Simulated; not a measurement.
# MgAlF5, r2SCAN: a self-consistent calculation at fixed positions

Program: an electronic-structure code (development build), plane waves with its own PAW datasets. The cell is strained, with displaced atoms. It was generated, and needn't be a real material.

## Input

Lengths are in Å, energies in eV and positions fractional. Keys for the starting density, mixing and convergence are left out.

```yaml
crystal:
  lattice:
    - [-0.004275, -0.036196, 3.593994]
    - [3.720791, -3.139937, 1.823889]
    - [3.692301, 3.101045, -1.832658]
  atoms:
    - { symbol: Mg, position: [0.976267, 0.9963, 0.008597] }
    - { symbol: Al, position: [0.999225, 0.492695, 0.493125] }
    - { symbol: F, position: [0.007026, 0.73865, 0.742127] }
    - { symbol: F, position: [0.969122, 0.264501, 0.256031] }
    - { symbol: F, position: [0.486788, 0.503598, 0.488511] }
    - { symbol: F, position: [0.714343, 0.787182, 0.205413] }
    - { symbol: F, position: [0.29158, 0.211657, 0.784366] }
kpoints:
  mp_grid: { grid: [6, 4, 4], shift: [0.0, 0.5, 0.0] }
magnetization:
  spin_polarized: false
scf:
  occupations: { method: gaussian, width: 0.0305 }
  lower_state_search: "off"
hamiltonian:
  pseudopotentials: { kind: paw }
  xc: r2scan
basis:
  ecutwfc: 500
```

## Result

- Free energy: -6527.5882 eV per cell, -932.5126 eV per atom (its zero depends on the PAW datasets)
- Energy extrapolated to zero smearing: -6527.5882 eV per cell
- Valence electrons: 48
- k-points at the start of the run: 48
- Spin: not polarised

Electrons near each atom are the smooth valence density's integral over a sphere (radii in Å: Mg 1.40, Al 1.40, F 0.96). The spheres may overlap, only waves up to 11 Å⁻¹ are summed, and the values aren't ionic charges.

| Atom | Electrons |
|---|---|
| Mg 1 | 9.31 |
| Al 2 | 4.97 |
| F 3 | 6.81 |
| F 4 | 6.85 |
| F 5 | 6.87 |
| F 6 | 6.81 |
| F 7 | 6.82 |

Long-wave Fourier components of the smooth valence density, as its integral over the cell times exp(-iG·r), in electrons:

| h k l | d, Å | Re | Im |
|---|---|---|---|
| 0 1 0 | 4.782 | 2.46 | 0.32 |
| 0 0 1 | 4.733 | 3.10 | -0.83 |
| 0 1 1 | 3.706 | 14.3 | 0.63 |
| 1 0 -1 | 3.237 | -1.06 | 2.02 |
| 1 1 0 | 3.230 | 1.26 | 1.79 |
| 1 1 -1 | 3.137 | 10.3 | 2.49 |
| 0 1 -1 | 3.102 | 14.5 | 0.14 |
| 1 0 0 | 3.083 | 10.3 | 1.49 |
| 1 2 0 | 2.398 | -10.2 | 0.59 |
| 0 2 0 | 2.391 | -6.70 | 0.24 |
| 1 0 -2 | 2.391 | -10.2 | 1.52 |
| 1 -1 -1 | 2.379 | -9.81 | 0.36 |
| 0 0 2 | 2.366 | -6.67 | -0.64 |
| 1 1 1 | 2.361 | -10.1 | -0.56 |

This state isn't known to be the ground state.
